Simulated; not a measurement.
# Ga14Cs2Si, PBE: a self-consistent calculation at fixed positions

Program: an electronic-structure code (development build), plane waves with its own PAW datasets. The cell is a crystal's, with a point defect. It was generated, and needn't be a real material.

## Input

Lengths are in Å, energies in eV and positions fractional. Keys for the starting density, mixing and convergence are left out.

```yaml
crystal:
  lattice:
    - [6.70314, 0.071926, 0.079843]
    - [-3.28928, 5.817161, 0.077071]
    - [-3.214037, 2.112648, 9.892578]
  atoms:
    - { symbol: Ga, position: [0.459625, 0.543753, 0.375898] }
    - { symbol: Ga, position: [0.565045, 0.438143, 0.626861] }
    - { symbol: Ga, position: [0.17792, 0.758972, 0.238539] }
    - { symbol: Ga, position: [0.215492, 0.188641, 0.232711] }
    - { symbol: Ga, position: [0.801517, 0.757696, 0.263843] }
    - { symbol: Ga, position: [0.763286, 0.225379, 0.77209] }
    - { symbol: Ga, position: [0.195547, 0.223579, 0.765769] }
    - { symbol: Ga, position: [0.758721, 0.783081, 0.784379] }
    - { symbol: Ga, position: [0.826896, 0.166973, 0.056984] }
    - { symbol: Ga, position: [0.854005, 0.620843, 0.066799] }
    - { symbol: Ga, position: [0.408408, 0.168726, 0.052888] }
    - { symbol: Ga, position: [0.162235, 0.800812, 0.954862] }
    - { symbol: Ga, position: [0.571425, 0.772071, 0.966196] }
    - { symbol: Ga, position: [0.197484, 0.455835, 0.943567] }
    - { symbol: Cs, position: [0.796017, 0.185868, 0.408019] }
    - { symbol: Cs, position: [0.184644, 0.773686, 0.592046] }
    - { symbol: Si, position: [0.492714, 0.123251, 0.844007] }
kpoints:
  mp_grid: { grid: [3, 3, 2], shift: [0.0, 0.5, 0.5] }
magnetization:
  spin_polarized: false
scf:
  occupations: { method: fermi_dirac }
  lower_state_search: "off"
hamiltonian:
  pseudopotentials: { kind: paw }
  xc: pbe
basis:
  ecutwfc: 420
```

## Result

- Free energy: -64935.5723 eV per cell, -3819.7395 eV per atom (its zero depends on the PAW datasets)
- Energy extrapolated to zero smearing: -64935.4711 eV per cell
- Valence electrons: 204
- k-points at the start of the run: 9
- Spin: not polarised

Electrons near each atom are the smooth valence density's integral over a sphere (radii in Å: Ga 1.40, Cs 1.40, Si 1.40). The spheres may overlap, only waves up to 11 Å⁻¹ are summed, and the values aren't ionic charges.

| Atom | Electrons |
|---|---|
| Ga 1 | 11.98 |
| Ga 2 | 12.12 |
| Ga 3 | 12.07 |
| Ga 4 | 11.87 |
| Ga 5 | 11.99 |
| Ga 6 | 12.55 |
| Ga 7 | 12.07 |
| Ga 8 | 11.87 |
| Ga 9 | 11.99 |
| Ga 10 | 12.28 |
| Ga 11 | 12.04 |
| Ga 12 | 12.32 |
| Ga 13 | 12.29 |
| Ga 14 | 12.14 |
| Cs 15 | 6.69 |
| Cs 16 | 6.71 |
| Si 17 | 4.26 |

Long-wave Fourier components of the smooth valence density, as its integral over the cell times exp(-iG·r), in electrons:

| h k l | d, Å | Re | Im |
|---|---|---|---|
| 0 0 1 | 9.886 | 48.6 | -0.27 |
| 1 0 0 | 5.800 | -1.53 | 0.63 |
| 0 1 0 | 5.696 | -7.67 | 5.17 |
| 1 -1 -1 | 5.657 | -1.73 | 5.58 |
| 0 1 1 | 5.516 | 29.0 | 3.34 |
| 1 0 -1 | 5.382 | 23.0 | 3.95 |
| 1 -1 0 | 5.372 | 21.0 | -7.44 |
| 0 0 2 | 4.943 | -8.69 | 5.55 |
| 1 0 1 | 4.693 | 1.89 | -11.5 |
| 1 -1 -2 | 4.549 | 4.66 | 1.99 |
| 0 1 -1 | 4.506 | -3.75 | 6.19 |
| 0 1 2 | 4.250 | -23.3 | 4.74 |
| 1 -1 1 | 4.134 | -22.2 | -2.02 |
| 1 0 -2 | 4.090 | -19.3 | 0.40 |

This state isn't known to be the ground state.
